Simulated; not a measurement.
# RhIrO2, PBE: a self-consistent calculation at fixed positions

Program: an electronic-structure code (development build), plane waves with its own PAW datasets. The cell is a known structure type with other elements put in, at an estimated volume. It was generated, and needn't be a real material.

## Input

Lengths are in Å, energies in eV and positions fractional. Keys for the starting density, mixing and convergence are left out.

```yaml
crystal:
  lattice:
    - [3.103674, 0.0, 0.0]
    - [-1.551837, 2.687862, 0.0]
    - [0.0, -1.791905, 5.775024]
  atoms:
    - { symbol: Rh, position: [0.5, 0.0, 0.5] }
    - { symbol: Ir, position: [0.0, 0.0, 0.0] }
    - { symbol: O, position: [0.111, 0.222, 0.333] }
    - { symbol: O, position: [0.889, 0.778, 0.667] }
kpoints:
  mp_grid: { grid: [7, 7, 3], shift: [0.0, 0.5, 0.5] }
magnetization:
  spin_polarized: false
scf:
  occupations: { method: fermi_dirac }
  lower_state_search: "off"
hamiltonian:
  pseudopotentials: { kind: paw }
  xc: pbe
basis:
  ecutwfc: 420
```

## Result

- Free energy: -19469.3143 eV per cell, -4867.3286 eV per atom (its zero depends on the PAW datasets)
- Energy extrapolated to zero smearing: -19469.2670 eV per cell
- Valence electrons: 46
- k-points at the start of the run: 44
- Spin: not polarised

Electrons near each atom are the smooth valence density's integral over a sphere (radii in Å: Rh 1.40, Ir 1.40, O 0.95). The spheres may overlap, only waves up to 11 Å⁻¹ are summed, and the values aren't ionic charges.

| Atom | Electrons |
|---|---|
| Rh 1 | 16.77 |
| Ir 2 | 16.01 |
| O 3 | 5.79 |
| O 4 | 5.79 |

Long-wave Fourier components of the smooth valence density, as its integral over the cell times exp(-iG·r), in electrons:

| h k l | d, Å | Re | Im |
|---|---|---|---|
| 0 0 1 | 5.775 | -5.69 | 0.00 |
| 0 0 2 | 2.888 | 15.6 | 0.00 |
| 0 1 -1 | 2.656 | 5.16 | 0.00 |
| 1 0 0 | 2.656 | 5.18 | 0.00 |
| 1 -1 0 | 2.656 | 5.18 | 0.00 |
| 0 1 0 | 2.567 | 18.8 | 0.00 |
| 1 0 -1 | 2.567 | 18.9 | 0.00 |
| 1 -1 1 | 2.567 | 18.9 | 0.00 |
| 0 1 -2 | 2.284 | 8.58 | 0.00 |
| 1 0 1 | 2.284 | 8.59 | 0.00 |
| 1 -1 -1 | 2.284 | 8.59 | 0.00 |
| 0 1 1 | 2.124 | -7.03 | 0.00 |
| 1 0 -2 | 2.124 | -7.02 | 0.00 |
| 1 -1 2 | 2.124 | -7.02 | 0.00 |

This state isn't known to be the ground state.
